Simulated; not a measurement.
# O6Si2Ba6Os2, r2SCAN: a self-consistent calculation at fixed positions

Program: an electronic-structure code (development build), plane waves with its own PAW datasets. The cell is a known structure type with other elements put in, at an estimated volume. It was generated, and needn't be a real material.

## Input

Lengths are in Å, energies in eV and positions fractional. Keys for the starting density, mixing and convergence are left out.

```yaml
crystal:
  lattice:
    - [2.75412428, 4.77028207, 0.0]
    - [-2.75412428, 4.77028207, 0.0]
    - [0.0, 0.0, 13.52134024]
  atoms:
    - { symbol: O, position: [0.5198, 0.5198, 0.25] }
    - { symbol: O, position: [0.4802, 0.0396, 0.75] }
    - { symbol: O, position: [0.9604, 0.5198, 0.25] }
    - { symbol: O, position: [0.4802, 0.4802, 0.75] }
    - { symbol: O, position: [0.5198, 0.9604, 0.25] }
    - { symbol: O, position: [0.0396, 0.4802, 0.75] }
    - { symbol: Si, position: [0.3333, 0.3334, 0.75] }
    - { symbol: Si, position: [0.6666, 0.6667, 0.25] }
    - { symbol: Ba, position: [0.3333, 0.3334, 0.09766] }
    - { symbol: Ba, position: [0.6666, 0.6667, 0.59766] }
    - { symbol: Ba, position: [0.3333, 0.3334, 0.40234] }
    - { symbol: Ba, position: [0.6667, 0.6667, 0.90234] }
    - { symbol: Ba, position: [0.0, 0.0, 0.25] }
    - { symbol: Ba, position: [0.0, 0.0, 0.75] }
    - { symbol: Os, position: [0.0, 0.0, 0.0] }
    - { symbol: Os, position: [0.0, 0.0, 0.5] }
kpoints:
  mp_grid: { grid: [4, 4, 2], shift: [0.0, 0.0, 0.0] }
magnetization:
  spin_polarized: false
scf:
  occupations: { method: fermi_dirac, width: 0.0134 }
  lower_state_search: "off"
hamiltonian:
  pseudopotentials: { kind: paw }
  xc: r2scan
basis:
  ecutwfc: 500
```

## Result

- Free energy: -63274.6611 eV per cell, -3954.6663 eV per atom (its zero depends on the PAW datasets)
- Energy extrapolated to zero smearing: -63274.6572 eV per cell
- Valence electrons: 136
- k-points at the start of the run: 20
- Spin: not polarised

Electrons near each atom are the smooth valence density's integral over a sphere (radii in Å: O 0.95, Si 1.40, Ba 1.40, Os 1.40). The spheres may overlap, only waves up to 11 Å⁻¹ are summed, and the values aren't ionic charges.

| Atom | Electrons |
|---|---|
| O 1 | 6.05 |
| O 2 | 6.05 |
| O 3 | 6.05 |
| O 4 | 6.05 |
| O 5 | 6.05 |
| O 6 | 6.05 |
| Si 7 | 9.97 |
| Si 8 | 9.97 |
| Ba 9 | 7.40 |
| Ba 10 | 7.40 |
| Ba 11 | 7.40 |
| Ba 12 | 7.40 |
| Ba 13 | 7.46 |
| Ba 14 | 7.46 |
| Os 15 | 14.67 |
| Os 16 | 14.67 |

Long-wave Fourier components of the smooth valence density, as its integral over the cell times exp(-iG·r), in electrons:

| h k l | d, Å | Re | Im |
|---|---|---|---|
| 0 0 2 | 6.761 | -16.5 | 0.00 |
| 0 1 0 | 4.770 | 12.6 | 0.00 |
| 1 0 0 | 4.770 | 12.6 | 0.00 |
| 1 1 0 | 4.770 | 12.6 | 0.00 |
| 0 1 1 | 4.498 | -2.87 | 0.00 |
| 0 1 -1 | 4.498 | 2.87 | 0.00 |
| 1 0 1 | 4.498 | -2.87 | 0.00 |
| 1 0 -1 | 4.498 | 2.87 | 0.00 |
| 1 1 1 | 4.498 | 2.87 | 0.00 |
| 1 1 -1 | 4.498 | -2.87 | 0.00 |
| 0 1 2 | 3.898 | 21.7 | 0.00 |
| 0 1 -2 | 3.898 | 21.7 | 0.00 |
| 1 0 2 | 3.898 | 21.7 | 0.00 |
| 1 0 -2 | 3.898 | 21.7 | 0.00 |

This state isn't known to be the ground state.
